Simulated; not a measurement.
# O6B2Gd2, PBE: a self-consistent calculation at fixed positions

Program: an electronic-structure code (development build), plane waves with its own PAW datasets. The cell is disordered. It was generated, and needn't be a real material.

## Input

Lengths are in Å, energies in eV and positions fractional. Keys for the starting density, mixing and convergence are left out.

```yaml
crystal:
  lattice:
    - [4.044459, -0.401503, -0.332159]
    - [1.046281, 6.05562, -0.966943]
    - [-0.826124, 0.272442, 5.183034]
  atoms:
    - { symbol: O, position: [0.384928, 0.848901, 0.819924] }
    - { symbol: O, position: [0.762547, 0.635479, 0.655465] }
    - { symbol: O, position: [0.52911, 0.399004, 0.53264] }
    - { symbol: O, position: [0.900263, 0.28891, 0.438835] }
    - { symbol: O, position: [0.130529, 0.523826, 0.54963] }
    - { symbol: O, position: [0.357212, 0.744673, 0.500969] }
    - { symbol: B, position: [0.607712, 0.994792, 0.446637] }
    - { symbol: B, position: [0.891235, 0.735147, 0.34479] }
    - { symbol: Gd, position: [0.898165, 0.074663, 0.977522] }
    - { symbol: Gd, position: [0.347329, 0.520431, 0.055772] }
kpoints:
  mp_grid: { grid: [5, 3, 4], shift: [0.5, 0.5, 0.0] }
magnetization:
  spin_polarized: false
scf:
  occupations: { method: fermi_dirac }
  lower_state_search: "off"
hamiltonian:
  pseudopotentials: { kind: paw }
  xc: pbe
basis:
  ecutwfc: 420
```

## Result

- Free energy: -22346.7117 eV per cell, -2234.6712 eV per atom (its zero depends on the PAW datasets)
- Energy extrapolated to zero smearing: -22345.8726 eV per cell
- Valence electrons: 78
- k-points at the start of the run: 31
- Spin: not polarised

Electrons near each atom are the smooth valence density's integral over a sphere (radii in Å: O 0.95, B 1.15, Gd 1.40). The spheres may overlap, only waves up to 11 Å⁻¹ are summed, and the values aren't ionic charges.

| Atom | Electrons |
|---|---|
| O 1 | 5.49 |
| O 2 | 5.45 |
| O 3 | 5.41 |
| O 4 | 5.42 |
| O 5 | 5.51 |
| O 6 | 5.54 |
| B 7 | 2.24 |
| B 8 | 2.53 |
| Gd 9 | 15.77 |
| Gd 10 | 15.80 |

Long-wave Fourier components of the smooth valence density, as the integral over the cell of the density times exp(-iG·r), in electrons:

| h k l | d, Å | Re | Im |
|---|---|---|---|
| 0 1 0 | 6.160 | -11.1 | 4.01 |
| 0 0 1 | 5.068 | 3.10 | 4.51 |
| 0 1 -1 | 4.150 | 16.2 | -7.52 |
| 1 0 0 | 3.951 | -1.05 | -2.50 |
| 0 1 1 | 3.713 | 5.07 | 0.15 |
| 1 0 -1 | 3.543 | 4.78 | -2.77 |
| 1 1 0 | 3.412 | 20.7 | 3.84 |
| 1 1 -1 | 3.256 | 8.16 | 11.9 |
| 1 -1 0 | 3.247 | 1.36 | 22.9 |
| 0 2 0 | 3.080 | 12.0 | -7.11 |
| 1 -1 -1 | 2.914 | 8.61 | 16.7 |
| 1 0 1 | 2.814 | 0.09 | -4.32 |
| 0 2 -1 | 2.774 | 16.4 | -9.85 |
| 1 -1 1 | 2.583 | 14.6 | 11.5 |

This state isn't known to be the ground state. Spin polarisation was switched off, and a magnetic state may lie much lower.
